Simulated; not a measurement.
# F6KYCs2, PBE: a self-consistent calculation at fixed positions

Program: an electronic-structure code (development build), plane waves with its own PAW datasets. The cell is strained, with displaced atoms. It was generated, and needn't be a real material.

## Input

Lengths are in Å, energies in eV and positions fractional. Keys for the starting density, mixing and convergence are left out.

```yaml
crystal:
  lattice:
    - [-0.015881, 4.919997, 4.877691]
    - [4.718221, 0.032096, 4.829714]
    - [4.756384, 4.910183, -0.006066]
  atoms:
    - { symbol: F, position: [0.773696, 0.226879, 0.224706] }
    - { symbol: F, position: [0.225445, 0.777507, 0.226217] }
    - { symbol: F, position: [0.230726, 0.777768, 0.769019] }
    - { symbol: F, position: [0.77045, 0.225888, 0.777307] }
    - { symbol: F, position: [0.225594, 0.22847, 0.768576] }
    - { symbol: F, position: [0.783099, 0.771041, 0.223727] }
    - { symbol: K, position: [0.500996, 0.503015, 0.497185] }
    - { symbol: "Y", position: [0.995204, 0.002054, 0.998144] }
    - { symbol: Cs, position: [0.251865, 0.245901, 0.254866] }
    - { symbol: Cs, position: [0.750902, 0.75824, 0.749989] }
kpoints:
  mp_grid: { grid: [3, 3, 3], shift: [0.0, 0.0, 0.5] }
magnetization:
  spin_polarized: false
scf:
  occupations: { method: fermi_dirac }
  lower_state_search: "off"
hamiltonian:
  pseudopotentials: { kind: paw }
  xc: pbe
basis:
  ecutwfc: 420
```

## Result

- Free energy: -21594.8978 eV per cell, -2159.4898 eV per atom (its zero depends on the PAW datasets)
- Energy extrapolated to zero smearing: -21594.8978 eV per cell
- Valence electrons: 80
- k-points at the start of the run: 14
- Spin: not polarised

Electrons near each atom are the smooth valence density's integral over a sphere (radii in Å: F 0.96, K 1.40, Y 1.40, Cs 1.40). The spheres may overlap, only waves up to 11 Å⁻¹ are summed, and the values aren't ionic charges.

| Atom | Electrons |
|---|---|
| F 1 | 6.71 |
| F 2 | 6.69 |
| F 3 | 6.71 |
| F 4 | 6.70 |
| F 5 | 6.69 |
| F 6 | 6.71 |
| K 7 | 7.86 |
| Y 8 | 9.08 |
| Cs 9 | 6.68 |
| Cs 10 | 6.68 |

Long-wave Fourier components of the smooth valence density, as its integral over the cell times exp(-iG·r), in electrons:

| h k l | d, Å | Re | Im |
|---|---|---|---|
| 1 0 0 | 5.608 | 7.07 | 0.20 |
| 0 0 1 | 5.594 | 6.69 | 0.03 |
| 1 1 1 | 5.583 | 7.11 | 0.24 |
| 0 1 0 | 5.534 | 7.55 | -0.03 |
| 1 0 1 | 4.899 | 17.0 | 0.68 |
| 1 1 0 | 4.856 | 17.1 | 0.18 |
| 0 1 1 | 4.745 | 17.0 | 0.28 |
| 2 1 1 | 3.464 | 8.75 | -0.07 |
| 0 1 -1 | 3.434 | 8.47 | -0.49 |
| 1 1 2 | 3.416 | 8.41 | 0.28 |
| 1 0 -1 | 3.413 | 8.41 | 1.27 |
| 1 -1 0 | 3.400 | 8.31 | -0.26 |
| 1 2 1 | 3.375 | 8.31 | -0.39 |
| 2 1 2 | 2.951 | -0.35 | 0.37 |

This state isn't known to be the ground state.
